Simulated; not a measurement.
# Rb2K2F12, r2SCAN: a self-consistent calculation at fixed positions

Program: an electronic-structure code (development build), plane waves with its own PAW datasets. The cell is a known structure type with other elements put in, then strained and with its atoms displaced. It was generated, and needn't be a real material.

## Input

Lengths are in Å, energies in eV and positions fractional. Keys for the starting density, mixing and convergence are left out.

```yaml
crystal:
  lattice:
    - [4.295932, 6.34974, 0.043272]
    - [4.234036, -6.308312, -0.023405]
    - [-0.014467, -0.032497, -6.151245]
  atoms:
    - { symbol: Rb, position: [0.242303, 0.752234, 0.545236] }
    - { symbol: Rb, position: [0.746409, 0.260227, 0.456876] }
    - { symbol: K, position: [0.487543, 0.984613, 0.987927] }
    - { symbol: K, position: [0.997248, 0.496351, 0.000964] }
    - { symbol: F, position: [0.407956, 0.55523, 0.853699] }
    - { symbol: F, position: [0.071132, 0.925823, 0.870458] }
    - { symbol: F, position: [0.577196, 0.433396, 0.144761] }
    - { symbol: F, position: [0.929467, 0.078456, 0.134294] }
    - { symbol: F, position: [0.688675, 0.932175, 0.741958] }
    - { symbol: F, position: [0.819353, 0.576358, 0.753132] }
    - { symbol: F, position: [0.913835, 0.679642, 0.25445] }
    - { symbol: F, position: [0.564423, 0.802962, 0.247635] }
    - { symbol: F, position: [0.30737, 0.073, 0.236583] }
    - { symbol: F, position: [0.171641, 0.421035, 0.238264] }
    - { symbol: F, position: [0.075047, 0.320918, 0.757447] }
    - { symbol: F, position: [0.409059, 0.172559, 0.749409] }
kpoints:
  mp_grid: { grid: [3, 3, 3], shift: [0.5, 0.0, 0.0] }
magnetization:
  spin_polarized: false
scf:
  occupations: { method: fermi_dirac }
  lower_state_search: "off"
hamiltonian:
  pseudopotentials: { kind: paw }
  xc: r2scan
basis:
  ecutwfc: 500
```

## Result

- Free energy: -19334.7018 eV per cell, -1208.4189 eV per atom (its zero depends on the PAW datasets)
- Energy extrapolated to zero smearing: -19333.9425 eV per cell
- Valence electrons: 120
- k-points at the start of the run: 14
- Spin: not polarised

Electrons near each atom are the smooth valence density's integral over a sphere (radii in Å: Rb 1.40, K 1.40, F 0.96). The spheres may overlap, only waves up to 11 Å⁻¹ are summed, and the values aren't ionic charges.

| Atom | Electrons |
|---|---|
| Rb 1 | 7.44 |
| Rb 2 | 7.44 |
| K 3 | 7.99 |
| K 4 | 8.06 |
| F 5 | 6.36 |
| F 6 | 6.35 |
| F 7 | 6.36 |
| F 8 | 6.35 |
| F 9 | 6.46 |
| F 10 | 6.47 |
| F 11 | 6.46 |
| F 12 | 6.46 |
| F 13 | 6.45 |
| F 14 | 6.47 |
| F 15 | 6.46 |
| F 16 | 6.47 |

Long-wave Fourier components of the smooth valence density, as its integral over the cell times exp(-iG·r), in electrons:

| h k l | d, Å | Re | Im |
|---|---|---|---|
| 1 0 0 | 7.105 | 1.81 | -1.49 |
| 0 1 0 | 7.042 | -1.11 | 0.11 |
| 1 -1 0 | 6.329 | -9.77 | -0.63 |
| 0 0 1 | 6.151 | 19.3 | 0.56 |
| 1 0 -1 | 4.673 | -0.20 | -1.96 |
| 0 1 1 | 4.637 | 0.59 | 0.73 |
| 1 0 1 | 4.628 | 2.56 | -2.19 |
| 0 1 -1 | 4.628 | -0.01 | -2.04 |
| 1 -1 -1 | 4.434 | 8.61 | 2.13 |
| 1 -1 1 | 4.388 | 7.61 | -0.03 |
| 1 1 0 | 4.265 | -15.8 | -2.85 |
| 2 -1 0 | 3.796 | 0.30 | 0.16 |
| 1 -2 0 | 3.767 | -0.59 | -0.31 |
| 2 0 0 | 3.553 | 11.5 | 1.83 |

This state isn't known to be the ground state.
